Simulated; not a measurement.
# Br6W, B3LYP5: a self-consistent calculation at fixed positions

Program: an electronic-structure code (development build), plane waves with its own PAW datasets. The cell is a crystal's, with a point defect. It was generated, and needn't be a real material.

## Input

Lengths are in Å, energies in eV and positions fractional. Keys for the starting density, mixing and convergence are left out.

```yaml
crystal:
  lattice:
    - [3.2345, 5.713781, -0.053748]
    - [-3.248765, 5.722016, -0.042995]
    - [-3.25383, 1.85907, 5.864239]
  atoms:
    - { symbol: Br, position: [0.996776, 0.009392, 0.992905] }
    - { symbol: Br, position: [0.370897, 0.824774, 0.257544] }
    - { symbol: Br, position: [0.777618, 0.1486, 0.241169] }
    - { symbol: Br, position: [0.088826, 0.531962, 0.256353] }
    - { symbol: Br, position: [0.655725, 0.13502, 0.738641] }
    - { symbol: Br, position: [0.186537, 0.910986, 0.748405] }
    - { symbol: W, position: [0.950979, 0.44593, 0.740159] }
kpoints:
  mp_grid: { grid: [2, 2, 2], shift: [0, 0, 0] }
magnetization:
  spin_polarized: false
scf:
  occupations: { method: fermi_dirac, width: 0.0359 }
hamiltonian:
  pseudopotentials: { kind: paw }
  xc: b3lyp5
basis:
  ecutwfc: 420
```

## Result

The hybrid ran on the mesh above. Its free energy and density were then corrected to a 4×4×3 mesh, by adding the change that a BLYP run showed between the two meshes.

- Free energy: -27118.6854 eV per cell, -3874.0979 eV per atom (its zero depends on the PAW datasets)
- Valence electrons: 56
- k-points at the start of the run: 8
- Spin: not polarised

Electrons near each atom are the smooth valence density's integral over a sphere (radii in Å: Br 1.40, W 1.40). The spheres may overlap, only waves up to 11 Å⁻¹ are summed, and the values aren't ionic charges.

| Atom | Electrons |
|---|---|
| Br 1 | 6.62 |
| Br 2 | 6.09 |
| Br 3 | 6.05 |
| Br 4 | 6.10 |
| Br 5 | 6.11 |
| Br 6 | 6.17 |
| W 7 | 11.93 |

Long-wave Fourier components of the smooth valence density, as its integral over the cell times exp(-iG·r), in electrons:

| h k l | d, Å | Re | Im |
|---|---|---|---|
| 0 0 1 | 5.874 | 4.01 | 5.71 |
| 1 1 0 | 5.466 | 4.68 | -3.75 |
| 0 1 1 | 5.368 | 12.1 | -2.65 |
| 1 0 0 | 5.348 | 16.2 | 1.49 |
| 1 0 -1 | 4.771 | 8.16 | -7.22 |
| 0 1 0 | 4.766 | 2.55 | -3.64 |
| 1 1 1 | 4.759 | 10.6 | -5.07 |
| 1 1 -1 | 3.519 | -0.64 | 4.30 |
| 0 1 2 | 3.464 | 4.18 | 2.97 |
| 1 0 1 | 3.451 | -0.48 | 6.56 |
| 1 2 1 | 3.289 | -10.2 | 1.60 |
| 2 1 0 | 3.282 | -10.1 | -3.08 |
| 1 -1 -1 | 3.242 | -2.96 | 3.33 |
| 1 0 -2 | 3.003 | -6.09 | -0.79 |

This state isn't known to be the ground state.
